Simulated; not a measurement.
# O4K2F2S2, PBE: a self-consistent calculation at fixed positions

Program: an electronic-structure code (development build), plane waves with its own PAW datasets. The cell is strained, with displaced atoms. It was generated, and needn't be a real material.

## Input

Lengths are in Å, energies in eV and positions fractional. Keys for the starting density, mixing and convergence are left out.

```yaml
crystal:
  lattice:
    - [6.976258, -0.104971, 0.062875]
    - [-0.085385, 5.690211, 0.025537]
    - [-1.381346, 0.041395, 4.442586]
  atoms:
    - { symbol: O, position: [0.69156, 0.045036, 0.35752] }
    - { symbol: O, position: [0.308594, 0.5396, 0.671047] }
    - { symbol: O, position: [0.315049, 0.966827, 0.650857] }
    - { symbol: O, position: [0.69379, 0.45399, 0.316749] }
    - { symbol: K, position: [0.285431, 0.243664, 0.153537] }
    - { symbol: K, position: [0.713491, 0.758421, 0.843352] }
    - { symbol: F, position: [0.879422, 0.256825, 0.765523] }
    - { symbol: F, position: [0.125723, 0.758084, 0.232868] }
    - { symbol: S, position: [0.823273, 0.258466, 0.40549] }
    - { symbol: S, position: [0.16557, 0.733515, 0.583073] }
kpoints:
  mp_grid: { grid: [3, 3, 4], shift: [0.0, 0.5, 0.0] }
magnetization:
  spin_polarized: false
scf:
  occupations: { method: fermi_dirac }
  lower_state_search: "off"
hamiltonian:
  pseudopotentials: { kind: paw }
  xc: pbe
basis:
  ecutwfc: 420
```

## Result

- Free energy: -8767.4052 eV per cell, -876.7405 eV per atom (its zero depends on the PAW datasets)
- Energy extrapolated to zero smearing: -8767.4052 eV per cell
- Valence electrons: 68
- k-points at the start of the run: 19
- Spin: not polarised

Electrons near each atom are the smooth valence density's integral over a sphere (radii in Å: O 0.95, K 1.40, F 0.96, S 1.32). The spheres may overlap, only waves up to 11 Å⁻¹ are summed, and the values aren't ionic charges.

| Atom | Electrons |
|---|---|
| O 1 | 5.91 |
| O 2 | 5.88 |
| O 3 | 5.71 |
| O 4 | 5.97 |
| K 5 | 7.82 |
| K 6 | 7.82 |
| F 7 | 6.82 |
| F 8 | 6.83 |
| S 9 | 8.60 |
| S 10 | 7.79 |

Long-wave Fourier components of the smooth valence density, as its integral over the cell times exp(-iG·r), in electrons:

| h k l | d, Å | Re | Im |
|---|---|---|---|
| 1 0 0 | 6.679 | 2.22 | 0.10 |
| 0 1 0 | 5.688 | 0.19 | -0.71 |
| 0 0 1 | 4.455 | -8.98 | -0.16 |
| 1 -1 0 | 4.387 | -8.07 | -0.31 |
| 1 0 -1 | 4.325 | -0.88 | 0.05 |
| 1 1 0 | 4.276 | 6.53 | -0.08 |
| 0 1 1 | 3.523 | -6.35 | -0.06 |
| 0 1 -1 | 3.491 | 4.48 | 0.32 |
| 1 -1 -1 | 3.487 | 24.7 | -0.56 |
| 1 1 -1 | 3.401 | -19.6 | 0.67 |
| 2 0 0 | 3.339 | -26.5 | 0.17 |
| 1 0 1 | 3.294 | 1.73 | -0.18 |
| 2 0 -1 | 3.141 | 19.3 | -0.97 |
| 2 -1 0 | 2.913 | -15.6 | -0.64 |

This state isn't known to be the ground state.
